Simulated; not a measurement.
# CoHo, PBE: a self-consistent calculation at fixed positions

Program: an electronic-structure code (development build), plane waves with its own PAW datasets. The cell is a known structure type with other elements put in, then strained and with its atoms displaced. It was generated, and needn't be a real material.

## Input

Lengths are in Å, energies in eV and positions fractional. Keys for the starting density, mixing and convergence are left out.

```yaml
crystal:
  lattice:
    - [3.385976, -0.014308, 0.038109]
    - [-0.014308, 3.42746, -0.00376]
    - [0.038109, -0.00376, 3.374024]
  atoms:
    - { symbol: Co, position: [0.565189, 0.409997, 0.601839], spin: 3, spin_axis: [1.0, 0.0, 0.0] }
    - { symbol: Ho, position: [0.005797, 0.959417, 0.996884], spin: 4, spin_axis: [-0.5, 0.86602, 0.0] }
kpoints:
  mp_grid: { grid: [5, 5, 5], shift: [0.0, 0.5, 0.5] }
magnetization:
  noncollinear: true
  spin_orbit: false
scf:
  occupations: { method: methfessel_paxton, width: 0.0142 }
hamiltonian:
  pseudopotentials: { kind: paw }
  xc: pbe
basis:
  ecutwfc: 420
```

## Result

- Free energy: -16445.1823 eV per cell, -8222.5912 eV per atom (its zero depends on the PAW datasets)
- Energy extrapolated to zero smearing: -16445.1823 eV per cell
- Valence electrons: 38
- k-points at the start of the run: 63
- Spin: spinor wavefunctions
- Total spin moment of the cell: about (-1.1, 4.1, 0.0) μB

Electrons near each atom are the smooth valence density's integral over a sphere (radii in Å: Co 1.39, Ho 1.40). The spheres may overlap, only waves up to 11 Å⁻¹ are summed, and the values aren't ionic charges. The spin moments are the program's own, under a smooth weight round each atom that overlaps its neighbours', so an atom can show some of a neighbour's spin and they needn't add up to the total.

| Atom | Electrons | Spin moment (x, y, z), μB |
|---|---|---|
| Co 1 | 16.53 | -0.22, 0.83, 0.00 |
| Ho 2 | 19.03 | -0.91, 3.38, 0.00 |

Long-wave Fourier components of the smooth valence density, as its integral over the cell times exp(-iG·r), in electrons:

| h k l | d, Å | Re | Im |
|---|---|---|---|
| 0 1 0 | 3.427 | 2.84 | -3.54 |
| 1 0 0 | 3.385 | 2.29 | 4.83 |
| 0 0 1 | 3.373 | 3.84 | 8.30 |
| 1 -1 0 | 2.419 | 17.0 | -12.4 |
| 1 0 1 | 2.417 | 16.8 | -9.79 |
| 0 1 -1 | 2.407 | 14.9 | 12.9 |
| 0 1 1 | 2.402 | 21.9 | 2.24 |
| 1 1 0 | 2.398 | 21.9 | 4.15 |
| 1 0 -1 | 2.363 | 21.7 | 1.87 |
| 1 -1 1 | 1.982 | 9.35 | 6.92 |
| 1 1 1 | 1.968 | 0.58 | 6.54 |
| 1 -1 -1 | 1.950 | -0.20 | 0.30 |
| 1 1 -1 | 1.942 | 2.33 | -4.86 |
| 0 2 0 | 1.714 | 10.1 | 11.1 |

This state isn't known to be the ground state. An open f shell has many self-consistent states, and a run often ends in a higher one.
